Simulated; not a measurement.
# Li4Fe2Si2O7, a composed functional: a self-consistent calculation at fixed positions

Program: an electronic-structure code (development build), plane waves with its own PAW datasets. The cell is a crystal's, with a point defect. It was generated, and needn't be a real material.

## Input

Lengths are in Å, energies in eV and positions fractional. Keys for the starting density, mixing and convergence are left out.

```yaml
crystal:
  lattice:
    - [6.168094, -0.018407, 0.011271]
    - [-0.015691, 5.289512, 0.023348]
    - [0.008927, 0.021694, 4.979691]
  atoms:
    - { symbol: Li, position: [0.241447, 0.319299, 0.004162] }
    - { symbol: Li, position: [0.257529, 0.65678, 0.522962] }
    - { symbol: Li, position: [0.748341, 0.334516, 0.005189] }
    - { symbol: Li, position: [0.751289, 0.669042, 0.513586] }
    - { symbol: Fe, position: [0.489826, 0.836105, 0.006408] }
    - { symbol: Fe, position: [0.002987, 0.176665, 0.489625] }
    - { symbol: Si, position: [0.001637, 0.826515, 0.013885] }
    - { symbol: Si, position: [0.501096, 0.180637, 0.512175] }
    - { symbol: O, position: [0.235258, 0.675264, 0.910246] }
    - { symbol: O, position: [0.268115, 0.309028, 0.401973] }
    - { symbol: O, position: [0.781731, 0.675059, 0.894735] }
    - { symbol: O, position: [0.717179, 0.313042, 0.405195] }
    - { symbol: O, position: [0.006119, 0.124606, 0.936722] }
    - { symbol: O, position: [0.498167, 0.163996, 0.852479] }
    - { symbol: O, position: [0.010639, 0.826673, 0.338472] }
kpoints:
  mp_grid: { grid: [3, 4, 4], shift: [0.0, 0.5, 0.0] }
magnetization:
  spin_polarized: false
scf:
  occupations: { method: cold, width: 0.1073 }
  lower_state_search: "off"
hamiltonian:
  pseudopotentials: { kind: paw }
  xc: { exchange: { pbe: 0.49, rpbe: 0.51 }, correlation: lyp }
basis:
  ecutwfc: 420
```

## Result

- Free energy: -15055.0735 eV per cell, -1003.6716 eV per atom (its zero depends on the PAW datasets)
- Energy extrapolated to zero smearing: -15055.0778 eV per cell
- Valence electrons: 94
- k-points at the start of the run: 24
- Spin: not polarised

Electrons near each atom are the smooth valence density's integral over a sphere (radii in Å: Li 1.40, Fe 1.40, Si 1.40, O 0.95). The spheres may overlap, only waves up to 11 Å⁻¹ are summed, and the values aren't ionic charges.

| Atom | Electrons |
|---|---|
| Li 1 | 4.03 |
| Li 2 | 3.42 |
| Li 3 | 3.76 |
| Li 4 | 3.42 |
| Fe 5 | 15.96 |
| Fe 6 | 15.99 |
| Si 7 | 6.77 |
| Si 8 | 5.85 |
| O 9 | 5.83 |
| O 10 | 5.86 |
| O 11 | 5.81 |
| O 12 | 5.88 |
| O 13 | 5.84 |
| O 14 | 5.83 |
| O 15 | 5.86 |

Long-wave Fourier components of the smooth valence density, as its integral over the cell times exp(-iG·r), in electrons:

| h k l | d, Å | Re | Im |
|---|---|---|---|
| 1 0 0 | 6.168 | 5.47 | -2.03 |
| 0 1 0 | 5.289 | 11.3 | -4.87 |
| 0 0 1 | 4.979 | 5.43 | 0.74 |
| 1 -1 0 | 4.027 | 1.98 | 10.5 |
| 1 1 0 | 4.003 | 2.76 | -12.5 |
| 1 0 1 | 3.881 | -21.1 | -6.18 |
| 1 0 -1 | 3.868 | -19.9 | 4.16 |
| 0 1 1 | 3.642 | 1.64 | 24.0 |
| 0 1 -1 | 3.610 | 6.34 | 23.7 |
| 1 -1 -1 | 3.138 | -10.9 | 4.91 |
| 1 1 1 | 3.134 | -9.30 | -6.63 |
| 1 -1 1 | 3.125 | -12.2 | -0.65 |
| 1 1 -1 | 3.106 | -10.4 | 0.68 |
| 2 0 0 | 3.084 | 13.7 | 0.24 |

This state isn't known to be the ground state.
